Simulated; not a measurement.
# TiS2Li, a composed functional: a self-consistent calculation at fixed positions

Program: an electronic-structure code (development build), plane waves with its own PAW datasets. The cell is strained, with displaced atoms. It was generated, and needn't be a real material.

## Input

Lengths are in Å, energies in eV and positions fractional. Keys for the starting density, mixing and convergence are left out.

```yaml
crystal:
  lattice:
    - [3.42334, 0.015149, -0.010057]
    - [-1.69855, 3.013889, 0.030351]
    - [-0.016818, 0.048896, 5.73403]
  atoms:
    - { symbol: Ti, position: [0.932431, 0.969419, 0.979503], spin: 1.0 }
    - { symbol: S, position: [0.362168, 0.693462, 0.302554], spin: 0.0 }
    - { symbol: S, position: [0.698381, 0.338635, 0.73044], spin: 0.0 }
    - { symbol: Li, position: [0.00272, 0.988693, 0.490161], spin: 0.0 }
kpoints:
  mp_grid: { grid: [6, 6, 3], shift: [0, 0, 0] }
magnetization:
  spin_polarized: true
scf:
  occupations: { method: gaussian, width: 0.0456 }
hamiltonian:
  pseudopotentials: { kind: paw }
  xc:
    exchange: pbe
    correlation: pbe
    exx: { coeff: 0.173, omega: 0.176 }
basis:
  ecutwfc: 420
```

## Result

- Free energy: -4513.5030 eV per cell, -1128.3757 eV per atom (its zero depends on the PAW datasets)
- Energy extrapolated to zero smearing: -4513.5030 eV per cell
- Valence electrons: 27
- k-points at the start of the run: 56
- Spin: collinear
- Total spin moment of the cell: about 1.0 μB

Electrons near each atom are the smooth valence density's integral over a sphere (radii in Å: Ti 1.40, S 1.32, Li 1.40). The spheres may overlap, only waves up to 11 Å⁻¹ are summed, and the values aren't ionic charges. The spin moments are the program's own, from other spheres that don't overlap.

| Atom | Electrons | Spin moment, μB |
|---|---|---|
| Ti 1 | 10.87 | 0.72 |
| S 2 | 5.43 | -0.02 |
| S 3 | 5.55 | -0.01 |
| Li 4 | 3.60 | 0.00 |

Long-wave Fourier components of the smooth valence density, as its integral over the cell times exp(-iG·r), in electrons:

| h k l | d, Å | Re | Im |
|---|---|---|---|
| 0 0 1 | 5.733 | 5.35 | 1.31 |
| 0 1 0 | 3.021 | 6.69 | 1.77 |
| 1 0 0 | 2.990 | 5.89 | 3.47 |
| 1 -1 0 | 2.967 | 5.86 | 1.76 |
| 0 0 2 | 2.867 | 4.15 | 3.02 |
| 0 1 1 | 2.692 | 8.58 | 0.98 |
| 1 0 1 | 2.654 | 0.81 | 4.34 |
| 0 1 -1 | 2.654 | 1.51 | 0.40 |
| 1 -1 -1 | 2.650 | 1.84 | 0.92 |
| 1 0 -1 | 2.647 | 8.45 | 1.70 |
| 1 -1 1 | 2.621 | 7.91 | 1.59 |
| 0 1 2 | 2.097 | 6.13 | 2.53 |
| 1 -1 -2 | 2.076 | 8.06 | -0.24 |
| 1 0 2 | 2.072 | 6.81 | 2.77 |

This state isn't known to be the ground state.
